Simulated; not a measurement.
# Mn12Dy, PBE: a self-consistent calculation at fixed positions

Program: an electronic-structure code (development build), plane waves with its own PAW datasets. The cell is strained, with displaced atoms. It was generated, and needn't be a real material.

## Input

Lengths are in Å, energies in eV and positions fractional. Keys for the starting density, mixing and convergence are left out.

```yaml
crystal:
  lattice:
    - [-0.00087, -0.001559, 4.75269]
    - [4.267084, -4.272516, 2.376966]
    - [4.278571, 4.283133, -2.378533]
  atoms:
    - { symbol: Mn, position: [0.986916, 0.364847, 0.357877] }
    - { symbol: Mn, position: [0.359083, 0.643244, 0.363658] }
    - { symbol: Mn, position: [0.008142, 0.635261, 0.638881] }
    - { symbol: Mn, position: [0.645815, 0.359684, 0.630388] }
    - { symbol: Mn, position: [0.488693, 0.995292, 0.490068] }
    - { symbol: Mn, position: [0.509503, 0.482808, 0.998361] }
    - { symbol: Mn, position: [0.001869, 0.001337, 0.511963] }
    - { symbol: Mn, position: [0.990438, 0.500256, 0.997325] }
    - { symbol: Mn, position: [0.496057, 0.77174, 0.771842] }
    - { symbol: Mn, position: [0.283198, 0.206466, 0.773463] }
    - { symbol: Mn, position: [0.499451, 0.213545, 0.210053] }
    - { symbol: Mn, position: [0.723745, 0.782657, 0.221384] }
    - { symbol: Dy, position: [0.005389, 0.994381, 0.005287] }
kpoints:
  mp_grid: { grid: [4, 3, 3], shift: [0.0, 0.0, 0.5] }
magnetization:
  spin_polarized: false
scf:
  occupations: { method: fermi_dirac }
  lower_state_search: "off"
hamiltonian:
  pseudopotentials: { kind: paw }
  xc: pbe
basis:
  ecutwfc: 420
```

## Result

- Free energy: -57386.1959 eV per cell, -4414.3228 eV per atom (its zero depends on the PAW datasets)
- Energy extrapolated to zero smearing: -57385.5017 eV per cell
- Valence electrons: 200
- k-points at the start of the run: 19
- Spin: not polarised

Electrons near each atom are the smooth valence density's integral over a sphere (radii in Å: Mn 1.40, Dy 1.40). The spheres may overlap, only waves up to 11 Å⁻¹ are summed, and the values aren't ionic charges.

| Atom | Electrons |
|---|---|
| Mn 1 | 14.67 |
| Mn 2 | 14.68 |
| Mn 3 | 14.66 |
| Mn 4 | 14.67 |
| Mn 5 | 15.02 |
| Mn 6 | 14.98 |
| Mn 7 | 15.07 |
| Mn 8 | 14.97 |
| Mn 9 | 14.85 |
| Mn 10 | 14.83 |
| Mn 11 | 14.80 |
| Mn 12 | 14.80 |
| Dy 13 | 17.97 |

Long-wave Fourier components of the smooth valence density, as its integral over the cell times exp(-iG·r), in electrons:

| h k l | d, Å | Re | Im |
|---|---|---|---|
| 0 0 1 | 6.053 | -8.17 | -0.19 |
| 0 1 0 | 6.038 | -6.05 | 0.08 |
| 0 1 -1 | 4.277 | -11.1 | -1.16 |
| 0 1 1 | 4.273 | -11.3 | -2.66 |
| 1 1 -1 | 4.156 | -6.46 | 1.06 |
| 1 0 -1 | 4.154 | -6.40 | 0.93 |
| 1 0 0 | 4.153 | -4.43 | 0.30 |
| 1 1 0 | 4.153 | -3.65 | -2.97 |
| 0 0 2 | 3.027 | 9.08 | -3.57 |
| 0 2 0 | 3.019 | 9.26 | 0.56 |
| 1 1 -2 | 2.983 | 11.7 | 2.53 |
| 1 0 -2 | 2.981 | 11.2 | 2.55 |
| 1 0 1 | 2.980 | 12.7 | 2.07 |
| 1 1 1 | 2.979 | 11.0 | 4.27 |

This state isn't known to be the ground state.
